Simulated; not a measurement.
# Nb2MnBa3O9, LDA: a self-consistent calculation at fixed positions

Program: an electronic-structure code (development build), plane waves with its own PAW datasets. The cell is disordered. It was generated, and needn't be a real material.

## Input

Lengths are in Å, energies in eV and positions fractional. Keys for the starting density, mixing and convergence are left out.

```yaml
crystal:
  lattice:
    - [6.029295, -1.595983, -0.555188]
    - [0.467878, 5.191153, -0.673572]
    - [0.262542, 1.080084, 6.821738]
  atoms:
    - { symbol: Nb, position: [0.775218, 0.815802, 0.033955] }
    - { symbol: Nb, position: [0.838476, 0.405441, 0.794287] }
    - { symbol: Mn, position: [0.199971, 0.778116, 0.014448] }
    - { symbol: Ba, position: [0.00101, 0.944108, 0.599313] }
    - { symbol: Ba, position: [0.454031, 0.734385, 0.439848] }
    - { symbol: Ba, position: [0.512307, 0.261677, 0.11882] }
    - { symbol: O, position: [0.553292, 0.130039, 0.658603] }
    - { symbol: O, position: [0.338445, 0.23133, 0.764944] }
    - { symbol: O, position: [0.218966, 0.481407, 0.819313] }
    - { symbol: O, position: [0.119421, 0.23311, 0.961237] }
    - { symbol: O, position: [0.672281, 0.322541, 0.47895] }
    - { symbol: O, position: [0.968585, 0.181763, 0.267552] }
    - { symbol: O, position: [0.156153, 0.982295, 0.264419] }
    - { symbol: O, position: [0.529148, 0.6028, 0.799967] }
    - { symbol: O, position: [0.258288, 0.249997, 0.393977] }
kpoints:
  mp_grid: { grid: [3, 4, 3], shift: [0.0, 0.0, 0.0] }
magnetization:
  spin_polarized: false
scf:
  occupations: { method: fermi_dirac, width: 0.1278 }
  lower_state_search: "off"
hamiltonian:
  pseudopotentials: { kind: paw }
  xc: lda
basis:
  ecutwfc: 420
```

## Result

- Free energy: -35040.8172 eV per cell, -2336.0545 eV per atom (its zero depends on the PAW datasets)
- Energy extrapolated to zero smearing: -35040.4300 eV per cell
- Valence electrons: 125
- k-points at the start of the run: 19
- Spin: not polarised

Electrons near each atom are the smooth valence density's integral over a sphere (radii in Å: Nb 1.40, Mn 1.40, Ba 1.40, O 0.95). The spheres may overlap, only waves up to 11 Å⁻¹ are summed, and the values aren't ionic charges.

| Atom | Electrons |
|---|---|
| Nb 1 | 11.15 |
| Nb 2 | 11.24 |
| Mn 3 | 14.34 |
| Ba 4 | 7.50 |
| Ba 5 | 7.46 |
| Ba 6 | 7.56 |
| O 7 | 5.45 |
| O 8 | 5.46 |
| O 9 | 5.52 |
| O 10 | 5.47 |
| O 11 | 5.46 |
| O 12 | 5.39 |
| O 13 | 5.52 |
| O 14 | 5.50 |
| O 15 | 5.49 |

Long-wave Fourier components of the smooth valence density, as its integral over the cell times exp(-iG·r), in electrons:

| h k l | d, Å | Re | Im |
|---|---|---|---|
| 0 0 1 | 6.882 | 15.8 | 10.2 |
| 1 0 0 | 6.163 | 1.57 | -9.83 |
| 0 1 0 | 5.191 | 3.45 | -8.05 |
| 1 0 -1 | 4.803 | 15.4 | -1.85 |
| 1 0 1 | 4.404 | 4.20 | -9.34 |
| 1 -1 0 | 4.307 | 7.17 | -8.23 |
| 0 1 1 | 4.180 | 0.23 | -1.56 |
| 0 1 -1 | 4.110 | -7.18 | 30.5 |
| 1 -1 -1 | 3.782 | -1.41 | 5.56 |
| 1 1 0 | 3.702 | 10.4 | -3.95 |
| 1 -1 1 | 3.534 | -1.06 | -5.72 |
| 0 0 2 | 3.441 | 3.68 | 6.45 |
| 1 1 -1 | 3.316 | 1.04 | 10.5 |
| 1 1 1 | 3.207 | -5.85 | -2.11 |

This state isn't known to be the ground state.
